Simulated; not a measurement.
# Pb2Te2Cl2, r2SCAN: a self-consistent calculation at fixed positions

Program: an electronic-structure code (development build), plane waves with its own PAW datasets. The cell is a known structure type with other elements put in, at an estimated volume. It was generated, and needn't be a real material.

## Input

Lengths are in Å, energies in eV and positions fractional. Keys for the starting density, mixing and convergence are left out.

```yaml
crystal:
  lattice:
    - [4.507469, 0.0, 0.0]
    - [0.0, 4.507469, 0.0]
    - [0.0, 0.0, 7.932583]
  atoms:
    - { symbol: Pb, position: [0.25, 0.25, 0.2055] }
    - { symbol: Pb, position: [0.75, 0.75, 0.7945] }
    - { symbol: Te, position: [0.75, 0.25, 0.0] }
    - { symbol: Te, position: [0.25, 0.75, 0.0] }
    - { symbol: Cl, position: [0.25, 0.25, 0.6485] }
    - { symbol: Cl, position: [0.75, 0.75, 0.3515] }
kpoints:
  mp_grid: { grid: [4, 4, 3], shift: [0.5, 0.5, 0.5] }
magnetization:
  spin_polarized: false
scf:
  occupations: { method: fermi_dirac }
  lower_state_search: "off"
hamiltonian:
  pseudopotentials: { kind: paw }
  xc: r2scan
basis:
  ecutwfc: 500
```

## Result

- Free energy: -39998.3091 eV per cell, -6666.3849 eV per atom (its zero depends on the PAW datasets)
- Energy extrapolated to zero smearing: -39998.2688 eV per cell
- Valence electrons: 74
- k-points at the start of the run: 6
- Spin: not polarised

Electrons near each atom are the smooth valence density's integral over a sphere (radii in Å: Pb 1.40, Te 1.40, Cl 1.28). The spheres may overlap, only waves up to 11 Å⁻¹ are summed, and the values aren't ionic charges.

| Atom | Electrons |
|---|---|
| Pb 1 | 12.11 |
| Pb 2 | 12.11 |
| Te 3 | 14.34 |
| Te 4 | 14.34 |
| Cl 5 | 6.15 |
| Cl 6 | 6.15 |

Long-wave Fourier components of the smooth valence density, as its integral over the cell times exp(-iG·r), in electrons:

| h k l | d, Å | Re | Im |
|---|---|---|---|
| 0 0 1 | 7.933 | 28.2 | 0.00 |
| 0 0 2 | 3.966 | 4.17 | 0.00 |
| 0 1 1 | 3.919 | -10.3 | 0.00 |
| 0 1 -1 | 3.919 | 10.3 | 0.00 |
| 1 0 1 | 3.919 | -10.3 | 0.00 |
| 1 0 -1 | 3.919 | 10.3 | 0.00 |
| 1 1 0 | 3.187 | -3.71 | 0.00 |
| 1 -1 0 | 3.187 | 3.71 | 0.00 |
| 0 1 2 | 2.978 | -14.6 | 0.00 |
| 0 1 -2 | 2.978 | 14.6 | 0.00 |
| 1 0 2 | 2.978 | -14.6 | 0.00 |
| 1 0 -2 | 2.978 | 14.6 | 0.00 |
| 1 1 1 | 2.958 | 18.5 | 0.00 |
| 1 1 -1 | 2.958 | 18.5 | 0.00 |

This state isn't known to be the ground state.
